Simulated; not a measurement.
# N4Sb2U4, PBE: a self-consistent calculation at fixed positions

Program: an electronic-structure code (development build), plane waves with its own PAW datasets. The cell matches entry 2106248 of the Crystallography Open Database, at 1.050 times its volume per atom.

## Input

Lengths are in Å, energies in eV and positions fractional. Keys for the starting density, mixing and convergence are left out.

```yaml
crystal:
  lattice:
    - [-1.97847172, 1.97847172, 6.2687427]
    - [3.95694344, -3.95694344, 12.53748541]
    - [1.97847172, 1.97847172, -6.2687427]
  atoms:
    - { symbol: "N", position: [0.25, 0.375, 0.5] }
    - { symbol: "N", position: [0.25, 0.875, 0.5] }
    - { symbol: "N", position: [0.75, 0.125, 0.5] }
    - { symbol: "N", position: [0.75, 0.625, 0.5] }
    - { symbol: Sb, position: [0.0, 0.0, 0.0] }
    - { symbol: Sb, position: [0.0, 0.5, 0.0] }
    - { symbol: U, position: [0.344, 0.172, 0.0] }
    - { symbol: U, position: [0.344, 0.672, 0.0] }
    - { symbol: U, position: [0.656, 0.328, 0.0] }
    - { symbol: U, position: [0.656, 0.828, 0.0] }
kpoints:
  mp_grid: { grid: [5, 3, 6], shift: [0.5, 0.5, 0.0] }
magnetization:
  spin_polarized: true
scf:
  occupations: { method: fermi_dirac }
hamiltonian:
  pseudopotentials: { kind: paw }
  xc: pbe
basis:
  ecutwfc: 420
```

## Result

- Free energy: -70878.9023 eV per cell, -7087.8902 eV per atom (its zero depends on the PAW datasets)
- Energy extrapolated to zero smearing: -70878.6196 eV per cell
- Valence electrons: 106
- k-points at the start of the run: 46
- Spin: collinear
- Total spin moment of the cell: about 6.0 μB

Electrons near each atom are the smooth valence density's integral over a sphere (radii in Å: N 1.02, Sb 1.40, U 1.40). The spheres may overlap, only waves up to 11 Å⁻¹ are summed, and the values aren't ionic charges. The spin moments are the program's own, from other spheres that don't overlap.

| Atom | Electrons | Spin moment, μB |
|---|---|---|
| N 1 | 4.96 | -0.10 |
| N 2 | 4.96 | -0.10 |
| N 3 | 4.96 | -0.10 |
| N 4 | 4.96 | -0.10 |
| Sb 5 | 13.15 | -0.15 |
| Sb 6 | 13.15 | -0.15 |
| U 7 | 10.98 | 1.29 |
| U 8 | 10.98 | 1.29 |
| U 9 | 10.98 | 1.29 |
| U 10 | 10.98 | 1.29 |

Long-wave Fourier components of the smooth valence density, as the integral over the cell of the density times exp(-iG·r), in electrons:

| h k l | d, Å | Re | Im |
|---|---|---|---|
| 1 2 -1 | 6.269 | -9.13 | 0.00 |
| 0 2 0 | 3.773 | 4.48 | 0.00 |
| 0 2 -1 | 3.773 | 4.48 | 0.00 |
| 1 0 0 | 3.773 | 4.48 | 0.00 |
| 1 0 -1 | 3.773 | 4.48 | 0.00 |
| 2 4 -2 | 3.134 | 16.2 | 0.00 |
| 1 4 -1 | 2.873 | 37.0 | 0.00 |
| 1 4 -2 | 2.873 | 37.0 | 0.00 |
| 2 2 -1 | 2.873 | 37.0 | 0.00 |
| 2 2 -2 | 2.873 | 37.0 | 0.00 |
| 0 0 1 | 2.798 | 22.9 | 0.00 |
| 1 -2 0 | 2.798 | 22.9 | 0.00 |
| 0 4 -1 | 2.555 | 21.0 | 0.00 |
| 1 2 0 | 2.555 | 21.0 | 0.00 |

This state isn't known to be the ground state. An open f shell has many self-consistent states, and a run often ends in a higher one.
